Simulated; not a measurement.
# CeFe2S4, PBE: a self-consistent calculation at fixed positions

Program: an electronic-structure code (development build), plane waves with its own PAW datasets. The cell is a known structure type with other elements put in, at an estimated volume. It was generated, and needn't be a real material.

## Input

Lengths are in Å, energies in eV and positions fractional. Keys for the starting density, mixing and convergence are left out.

```yaml
crystal:
  lattice:
    - [4.1552525, 0.0, 0.0]
    - [-2.07762675, 3.59855832, 0.0]
    - [0.0, -2.39903486, 10.17698698]
  atoms:
    - { symbol: Ce, position: [0.0, 0.0, 0.0] }
    - { symbol: Fe, position: [0.21518, 0.43036, 0.64554] }
    - { symbol: Fe, position: [0.78482, 0.56964, 0.35446] }
    - { symbol: S, position: [0.1281, 0.2562, 0.3843] }
    - { symbol: S, position: [0.8719, 0.7438, 0.6157] }
    - { symbol: S, position: [0.2926, 0.5852, 0.8778] }
    - { symbol: S, position: [0.7074, 0.4148, 0.1222] }
kpoints:
  mp_grid: { grid: [5, 5, 2], shift: [0.0, 0.5, 0.0] }
magnetization:
  spin_polarized: true
scf:
  occupations: { method: fermi_dirac }
hamiltonian:
  pseudopotentials: { kind: paw }
  xc: pbe
basis:
  ecutwfc: 420
```

## Result

- Free energy: -19150.3962 eV per cell, -2735.7709 eV per atom (its zero depends on the PAW datasets)
- Energy extrapolated to zero smearing: -19150.2166 eV per cell
- Valence electrons: 68
- k-points at the start of the run: 26 (the crystal's symmetry wasn't imposed)
- Spin: collinear
- Total spin moment of the cell: about 0.3 μB

Electrons near each atom are the smooth valence density's integral over a sphere (radii in Å: Ce 1.40, Fe 1.40, S 1.32). The spheres may overlap, only waves up to 11 Å⁻¹ are summed, and the values aren't ionic charges. The spin moments are the program's own, from other spheres that don't overlap.

| Atom | Electrons | Spin moment, μB |
|---|---|---|
| Ce 1 | 9.43 | 0.35 |
| Fe 2 | 15.27 | -3.22 |
| Fe 3 | 15.27 | 3.20 |
| S 4 | 5.34 | 0.13 |
| S 5 | 5.34 | -0.13 |
| S 6 | 5.51 | -0.04 |
| S 7 | 5.51 | 0.02 |

Long-wave Fourier components of the smooth valence density, as its integral over the cell times exp(-iG·r), in electrons:

| h k l | d, Å | Re | Im |
|---|---|---|---|
| 0 0 1 | 10.177 | -8.27 | 0.00 |
| 0 0 2 | 5.088 | 2.56 | 0.00 |
| 0 1 -1 | 3.574 | 14.1 | 0.00 |
| 1 -1 0 | 3.574 | 14.1 | 0.00 |
| 1 0 0 | 3.574 | 14.1 | 0.00 |
| 0 1 0 | 3.503 | -22.4 | 0.00 |
| 1 -1 1 | 3.503 | -22.4 | 0.00 |
| 1 0 -1 | 3.503 | -22.4 | 0.00 |
| 0 0 3 | 3.392 | 27.2 | 0.00 |
| 0 1 -2 | 3.255 | 17.2 | 0.00 |
| 1 -1 -1 | 3.255 | 17.2 | 0.00 |
| 1 0 1 | 3.255 | 17.2 | 0.00 |
| 0 1 1 | 3.100 | 16.2 | 0.00 |
| 1 -1 2 | 3.100 | 16.2 | 0.00 |

This state isn't known to be the ground state. An open f shell has many self-consistent states, and a run often ends in a higher one.
